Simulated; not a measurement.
# KYbSe2, a composed functional: a self-consistent calculation at fixed positions

Program: an electronic-structure code (development build), plane waves with its own PAW datasets. The cell matches entry 8100307 of the Crystallography Open Database, at 0.976 times its volume per atom.

## Input

Lengths are in Å, energies in eV and positions fractional. Keys for the starting density, mixing and convergence are left out.

```yaml
crystal:
  lattice:
    - [2.038766, 3.531247, 0.0]
    - [-2.038766, 3.531247, 0.0]
    - [-2.038766, 1.177079, 7.504079]
  atoms:
    - { symbol: K, position: [0.5, 0.0, 0.5] }
    - { symbol: Yb, position: [0.0, 0.0, 0.0] }
    - { symbol: Se, position: [0.2653, 0.4694, 0.7959] }
    - { symbol: Se, position: [0.7347, 0.5306, 0.2041] }
kpoints:
  mp_grid: { grid: [5, 5, 3], shift: [0.0, 0.0, 0.0] }
magnetization:
  spin_polarized: false
scf:
  occupations: { method: fermi_dirac }
  lower_state_search: standard
hamiltonian:
  pseudopotentials: { kind: paw }
  xc: { exchange: r2scan, correlation: pbesol }
basis:
  ecutwfc: 500
```

## Result

- Free energy: -26338.7814 eV per cell, -6584.6953 eV per atom (its zero depends on the PAW datasets)
- Energy extrapolated to zero smearing: -26338.6895 eV per cell
- Valence electrons: 65
- k-points at the start of the run: 24
- Spin: not polarised

Electrons near each atom are the smooth valence density's integral over a sphere (radii in Å: K 1.40, Yb 1.40, Se 1.40). The spheres may overlap, only waves up to 11 Å⁻¹ are summed, and the values aren't ionic charges.

| Atom | Electrons |
|---|---|
| K 1 | 7.88 |
| Yb 2 | 21.95 |
| Se 3 | 15.19 |
| Se 4 | 15.19 |

Long-wave Fourier components of the smooth valence density, as its integral over the cell times exp(-iG·r), in electrons:

| h k l | d, Å | Re | Im |
|---|---|---|---|
| 0 0 1 | 7.504 | 22.8 | 0.00 |
| 0 0 2 | 3.752 | 3.37 | 0.00 |
| 0 1 1 | 3.489 | 9.68 | 0.00 |
| 1 0 0 | 3.489 | 9.68 | 0.00 |
| 1 1 0 | 3.489 | 9.68 | 0.00 |
| 0 1 0 | 3.369 | -0.13 | 0.00 |
| 1 0 -1 | 3.369 | -0.13 | 0.00 |
| 1 1 1 | 3.369 | -0.13 | 0.00 |
| 0 1 2 | 2.991 | 41.7 | 0.00 |
| 1 0 1 | 2.991 | 41.7 | 0.00 |
| 1 1 -1 | 2.991 | 41.7 | 0.00 |
| 0 1 -1 | 2.779 | 1.31 | 0.00 |
| 1 0 -2 | 2.779 | 1.31 | 0.00 |
| 1 1 2 | 2.779 | 1.31 | 0.00 |

This state isn't known to be the ground state.
